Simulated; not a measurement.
# GdPb3, PBE: a self-consistent calculation at fixed positions

Program: an electronic-structure code (development build), plane waves with its own PAW datasets. The cell is a known structure type with other elements put in, at an estimated volume. It was generated, and needn't be a real material.

## Input

Lengths are in Å, energies in eV and positions fractional. Keys for the starting density, mixing and convergence are left out.

```yaml
crystal:
  lattice:
    - [4.798622, 0.0, 0.0]
    - [0.0, 4.798622, 0.0]
    - [0.0, 0.0, 4.798622]
  atoms:
    - { symbol: Gd, position: [0.0, 0.0, 0.0] }
    - { symbol: Pb, position: [0.0, 0.5, 0.5] }
    - { symbol: Pb, position: [0.5, 0.0, 0.5] }
    - { symbol: Pb, position: [0.5, 0.5, 0.0] }
kpoints:
  mp_grid: { grid: [4, 4, 4], shift: [0.5, 0.5, 0.5] }
magnetization:
  spin_polarized: false
scf:
  occupations: { method: fermi_dirac }
  lower_state_search: "off"
hamiltonian:
  pseudopotentials: { kind: paw }
  xc: pbe
basis:
  ecutwfc: 420
```

## Result

- Free energy: -45046.0879 eV per cell, -11261.5220 eV per atom (its zero depends on the PAW datasets)
- Energy extrapolated to zero smearing: -45045.6602 eV per cell
- Valence electrons: 60
- k-points at the start of the run: 4
- Spin: not polarised

Electrons near each atom are the smooth valence density's integral over a sphere (radii in Å: Gd 1.40, Pb 1.40). The spheres may overlap, only waves up to 11 Å⁻¹ are summed, and the values aren't ionic charges.

| Atom | Electrons |
|---|---|
| Gd 1 | 15.86 |
| Pb 2 | 12.08 |
| Pb 3 | 12.08 |
| Pb 4 | 12.08 |

Long-wave Fourier components of the smooth valence density, as its integral over the cell times exp(-iG·r), in electrons:

| h k l | d, Å | Re | Im |
|---|---|---|---|
| 0 0 1 | 4.799 | 3.46 | 0.00 |
| 0 1 0 | 4.799 | 3.46 | 0.00 |
| 1 0 0 | 4.799 | 3.46 | 0.00 |
| 0 1 1 | 3.393 | 3.11 | 0.00 |
| 0 1 -1 | 3.393 | 3.11 | 0.00 |
| 1 0 1 | 3.393 | 3.11 | 0.00 |
| 1 0 -1 | 3.393 | 3.11 | 0.00 |
| 1 1 0 | 3.393 | 3.11 | 0.00 |
| 1 -1 0 | 3.393 | 3.11 | 0.00 |
| 1 1 1 | 2.771 | 30.3 | 0.00 |
| 1 1 -1 | 2.771 | 30.3 | 0.00 |
| 1 -1 1 | 2.771 | 30.3 | 0.00 |
| 1 -1 -1 | 2.771 | 30.3 | 0.00 |
| 0 0 2 | 2.399 | 25.5 | 0.00 |

This state isn't known to be the ground state.
